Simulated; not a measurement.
# AgSb2F12, a composed functional: a self-consistent calculation at fixed positions

Program: an electronic-structure code (development build), plane waves with its own PAW datasets. The cell is disordered. It was generated, and needn't be a real material.

## Input

Lengths are in Å, energies in eV and positions fractional. Keys for the starting density, mixing and convergence are left out.

```yaml
crystal:
  lattice:
    - [5.421461, -0.167939, -0.95884]
    - [-1.199197, 6.206797, -0.379233]
    - [-0.602805, -0.434488, 7.21324]
  atoms:
    - { symbol: Ag, position: [0.809669, 0.573513, 0.468001] }
    - { symbol: Sb, position: [0.084464, 0.88351, 0.9261] }
    - { symbol: Sb, position: [0.51438, 0.011173, 0.384088] }
    - { symbol: F, position: [0.643337, 0.56995, 0.917285] }
    - { symbol: F, position: [0.144248, 0.459323, 0.841217] }
    - { symbol: F, position: [0.628296, 0.017417, 0.780663] }
    - { symbol: F, position: [0.778968, 0.072479, 0.109425] }
    - { symbol: F, position: [0.174746, 0.248883, 0.206013] }
    - { symbol: F, position: [0.501477, 0.230132, 0.958707] }
    - { symbol: F, position: [0.489041, 0.332304, 0.66507] }
    - { symbol: F, position: [0.881295, 0.414927, 0.107678] }
    - { symbol: F, position: [0.038376, 0.075512, 0.412509] }
    - { symbol: F, position: [0.422291, 0.496173, 0.112114] }
    - { symbol: F, position: [0.376685, 0.698263, 0.720931] }
    - { symbol: F, position: [0.233825, 0.582674, 0.3161] }
kpoints:
  mp_grid: { grid: [4, 3, 3], shift: [0.0, 0.5, 0.0] }
magnetization:
  spin_polarized: false
scf:
  occupations: { method: cold, width: 0.0437 }
  lower_state_search: "off"
hamiltonian:
  pseudopotentials: { kind: paw }
  xc: { exchange: r2scan, correlation: pbe }
basis:
  ecutwfc: 500
```

## Result

- Free energy: -30281.5240 eV per cell, -2018.7683 eV per atom (its zero depends on the PAW datasets)
- Energy extrapolated to zero smearing: -30281.5240 eV per cell
- Valence electrons: 133
- k-points at the start of the run: 19
- Spin: not polarised

Electrons near each atom are the smooth valence density's integral over a sphere (radii in Å: Ag 1.40, Sb 1.40, F 0.96). The spheres may overlap, only waves up to 11 Å⁻¹ are summed, and the values aren't ionic charges.

| Atom | Electrons |
|---|---|
| Ag 1 | 17.58 |
| Sb 2 | 12.25 |
| Sb 3 | 12.29 |
| F 4 | 6.43 |
| F 5 | 6.48 |
| F 6 | 6.50 |
| F 7 | 6.53 |
| F 8 | 6.49 |
| F 9 | 6.44 |
| F 10 | 6.49 |
| F 11 | 6.42 |
| F 12 | 6.56 |
| F 13 | 6.42 |
| F 14 | 6.47 |
| F 15 | 6.52 |

Long-wave Fourier components of the smooth valence density, as the integral over the cell of the density times exp(-iG·r), in electrons:

| h k l | d, Å | Re | Im |
|---|---|---|---|
| 0 0 1 | 6.921 | 6.44 | -5.41 |
| 0 1 0 | 6.114 | -10.1 | -3.65 |
| 1 0 0 | 5.172 | -7.54 | 3.77 |
| 0 1 -1 | 5.006 | 11.4 | -6.41 |
| 1 0 -1 | 4.850 | 1.96 | 2.15 |
| 1 -1 0 | 4.522 | -2.27 | -7.39 |
| 0 1 1 | 4.250 | -8.37 | -9.05 |
| 1 -1 -1 | 4.024 | -1.80 | 5.54 |
| 1 0 1 | 3.676 | 2.30 | -17.3 |
| 1 1 -1 | 3.609 | 28.2 | 3.81 |
| 1 -1 1 | 3.585 | 12.3 | 5.68 |
| 1 1 0 | 3.550 | -1.83 | 5.88 |
| 0 0 2 | 3.461 | 8.49 | 20.0 |
| 1 0 -2 | 3.344 | 6.29 | 16.5 |

This state isn't known to be the ground state.
